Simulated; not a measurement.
# La3Br3Ga, r2SCAN: a self-consistent calculation at fixed positions

Program: an electronic-structure code (development build), plane waves with its own PAW datasets. The cell is a slab in vacuum. It was generated, and needn't be a real material.

## Input

Lengths are in Å, energies in eV and positions fractional. Keys for the starting density, mixing and convergence are left out.

```yaml
crystal:
  lattice:
    - [6.106582, 0.0, 0.0]
    - [-0.01286, -8.634607, 0.0]
    - [0.0, 0.0, 19.84994101]
  atoms:
    - { symbol: La, position: [0.489926, 0.104091, 0.42821286] }
    - { symbol: La, position: [0.438101, 0.626225, 0.44232944] }
    - { symbol: La, position: [0.008623, 0.865318, 0.5665065] }
    - { symbol: Br, position: [0.043546, 0.122706, 0.46348835] }
    - { symbol: Br, position: [0.455907, 0.319636, 0.57178714] }
    - { symbol: Br, position: [0.971959, 0.587472, 0.42880405] }
    - { symbol: Ga, position: [0.491031, 0.889395, 0.56243271] }
kpoints:
  mp_grid: { grid: [3, 2, 1], shift: [0.0, 0.0, 0.0] }
magnetization:
  spin_polarized: false
scf:
  occupations: { method: fermi_dirac }
  lower_state_search: "off"
hamiltonian:
  pseudopotentials: { kind: paw }
  xc: r2scan
efield:
  axis: 3
  dipole_correction: true
basis:
  ecutwfc: 500
```

## Result

- Free energy: -30967.3767 eV per cell, -4423.9110 eV per atom (its zero depends on the PAW datasets)
- Energy extrapolated to zero smearing: -30967.2591 eV per cell
- Valence electrons: 67
- k-points at the start of the run: 4
- Spin: not polarised

Electrons near each atom are the smooth valence density's integral over a sphere (radii in Å: La 1.40, Br 1.40, Ga 1.40). The spheres may overlap, only waves up to 11 Å⁻¹ are summed, and the values aren't ionic charges.

| Atom | Electrons |
|---|---|
| La 1 | 8.11 |
| La 2 | 8.08 |
| La 3 | 8.14 |
| Br 4 | 6.15 |
| Br 5 | 6.02 |
| Br 6 | 6.11 |
| Ga 7 | 11.89 |

Long-wave Fourier components of the smooth valence density, as its integral over the cell times exp(-iG·r), in electrons:

| h k l | d, Å | Re | Im |
|---|---|---|---|
| 0 0 1 | 19.850 | -60.3 | -0.64 |
| 0 0 2 | 9.925 | 42.9 | 0.72 |
| 0 1 0 | 8.635 | 13.0 | 9.04 |
| 0 1 1 | 7.918 | -14.7 | -2.98 |
| 0 1 -1 | 7.918 | -9.17 | -13.5 |
| 0 0 3 | 6.617 | -20.5 | -0.25 |
| 0 1 2 | 6.514 | 14.4 | -3.28 |
| 0 1 -2 | 6.514 | 4.15 | 15.3 |
| 1 0 0 | 6.107 | -14.2 | -6.93 |
| 1 0 1 | 5.837 | 12.4 | 4.73 |
| 1 0 -1 | 5.837 | 12.7 | 7.97 |
| 0 1 3 | 5.252 | -12.1 | 8.39 |
| 0 1 -3 | 5.252 | 1.09 | -14.2 |
| 1 0 2 | 5.201 | -8.00 | -1.69 |

This state isn't known to be the ground state.
